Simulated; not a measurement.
# ErS2Rb, HSE06: a self-consistent calculation at fixed positions

Program: an electronic-structure code (development build), plane waves with its own PAW datasets. The cell is a known structure type with other elements put in, at an estimated volume. It was generated, and needn't be a real material.

## Input

Lengths are in Å, energies in eV and positions fractional. Keys for the starting density, mixing and convergence are left out.

```yaml
crystal:
  lattice:
    - [2.043708, 3.539805, 0.0]
    - [-2.043708, 3.539805, 0.0]
    - [-2.043708, 1.179931, 7.740337]
  atoms:
    - { symbol: Er, position: [0.5, 0.0, 0.5], spin: 3.0 }
    - { symbol: S, position: [0.2305, 0.539, 0.6915] }
    - { symbol: S, position: [0.7695, 0.461, 0.3085] }
    - { symbol: Rb, position: [0.0, 0.0, 0.0] }
kpoints:
  mp_grid: { grid: [5, 5, 3], shift: [0, 0, 0] }
magnetization:
  spin_polarized: true
scf:
  occupations: { method: fermi_dirac, width: 0.0511 }
hamiltonian:
  pseudopotentials: { kind: paw }
  xc: hse06
basis:
  ecutwfc: 420
```

## Result

- Free energy: -17170.2201 eV per cell, -4292.5550 eV per atom (its zero depends on the PAW datasets)
- Energy extrapolated to zero smearing: -17170.2201 eV per cell
- Valence electrons: 43
- k-points at the start of the run: 24
- Spin: collinear
- Total spin moment of the cell: about 3.0 μB

Electrons near each atom are the smooth valence density's integral over a sphere (radii in Å: Er 1.40, S 1.32, Rb 1.40). The spheres may overlap, only waves up to 11 Å⁻¹ are summed, and the values aren't ionic charges. The spin moments are the program's own, from other spheres that don't overlap.

| Atom | Electrons | Spin moment, μB |
|---|---|---|
| Er 1 | 19.66 | 3.00 |
| S 2 | 5.39 | -0.01 |
| S 3 | 5.39 | -0.01 |
| Rb 4 | 7.47 | 0.00 |

Long-wave Fourier components of the smooth valence density, as its integral over the cell times exp(-iG·r), in electrons:

| h k l | d, Å | Re | Im |
|---|---|---|---|
| 0 0 1 | 7.740 | -16.4 | 0.00 |
| 0 0 2 | 3.870 | 16.1 | 0.00 |
| 0 1 1 | 3.499 | -9.78 | 0.00 |
| 1 1 0 | 3.499 | -9.79 | 0.00 |
| 1 0 0 | 3.499 | -9.79 | 0.00 |
| 0 1 0 | 3.386 | 13.8 | 0.00 |
| 1 1 1 | 3.386 | 13.8 | 0.00 |
| 1 0 -1 | 3.386 | 13.8 | 0.00 |
| 0 1 2 | 3.022 | 23.4 | 0.00 |
| 1 0 1 | 3.022 | 23.4 | 0.00 |
| 1 1 -1 | 3.022 | 23.4 | 0.00 |
| 0 1 -1 | 2.815 | -7.16 | 0.00 |
| 1 1 2 | 2.815 | -7.17 | 0.00 |
| 1 0 -2 | 2.815 | -7.17 | 0.00 |

This state isn't known to be the ground state. A hybrid can settle in a wrong state on a partly filled d or f shell, so these values are doubtful.
